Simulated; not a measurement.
# PdGa3N, r2SCAN: a self-consistent calculation at fixed positions

Program: an electronic-structure code (development build), plane waves with its own PAW datasets. The cell is a known structure type with other elements put in, then strained and with its atoms displaced. It was generated, and needn't be a real material.

## Input

Lengths are in Å, energies in eV and positions fractional. Keys for the starting density, mixing and convergence are left out.

```yaml
crystal:
  lattice:
    - [4.127939, 0.02144, -0.092974]
    - [0.02144, 4.149406, -0.097643]
    - [-0.092974, -0.097643, 4.198981]
  atoms:
    - { symbol: Pd, position: [0.985563, 0.012736, 0.018789] }
    - { symbol: Ga, position: [0.038259, 0.531118, 0.48643] }
    - { symbol: Ga, position: [0.521157, 0.982122, 0.510958] }
    - { symbol: Ga, position: [0.520322, 0.488083, 0.997945] }
    - { symbol: "N", position: [0.537943, 0.487702, 0.50571] }
kpoints:
  mp_grid: { grid: [5, 4, 4], shift: [0.0, 0.0, 0.5] }
magnetization:
  spin_polarized: false
scf:
  occupations: { method: gaussian, width: 0.0113 }
  lower_state_search: "off"
hamiltonian:
  pseudopotentials: { kind: paw }
  xc: r2scan
basis:
  ecutwfc: 500
```

## Result

- Free energy: -18739.5982 eV per cell, -3747.9196 eV per atom (its zero depends on the PAW datasets)
- Energy extrapolated to zero smearing: -18739.5982 eV per cell
- Valence electrons: 62
- k-points at the start of the run: 40
- Spin: not polarised

Electrons near each atom are the smooth valence density's integral over a sphere (radii in Å: Pd 1.40, Ga 1.40, N 1.02). The spheres may overlap, only waves up to 11 Å⁻¹ are summed, and the values aren't ionic charges.

| Atom | Electrons |
|---|---|
| Pd 1 | 17.23 |
| Ga 2 | 12.17 |
| Ga 3 | 12.15 |
| Ga 4 | 12.12 |
| N 5 | 4.99 |

Long-wave Fourier components of the smooth valence density, as its integral over the cell times exp(-iG·r), in electrons:

| h k l | d, Å | Re | Im |
|---|---|---|---|
| 0 0 1 | 4.192 | -0.31 | -1.59 |
| 0 1 0 | 4.146 | -0.18 | 0.97 |
| 1 0 0 | 4.125 | -0.37 | 2.49 |
| 0 1 -1 | 3.019 | 5.84 | -3.89 |
| 1 0 -1 | 3.008 | 6.25 | 5.35 |
| 1 1 0 | 2.937 | 6.66 | 3.11 |
| 1 -1 0 | 2.911 | 5.55 | 1.66 |
| 0 1 1 | 2.882 | 5.51 | -4.23 |
| 1 0 1 | 2.877 | 5.56 | -0.59 |
| 1 1 -1 | 2.482 | 30.0 | -2.54 |
| 1 -1 1 | 2.393 | 29.9 | -2.12 |
| 1 -1 -1 | 2.390 | 29.5 | -0.62 |
| 1 1 1 | 2.336 | 29.1 | -4.09 |
| 0 0 2 | 2.096 | 31.5 | -1.61 |

This state isn't known to be the ground state.
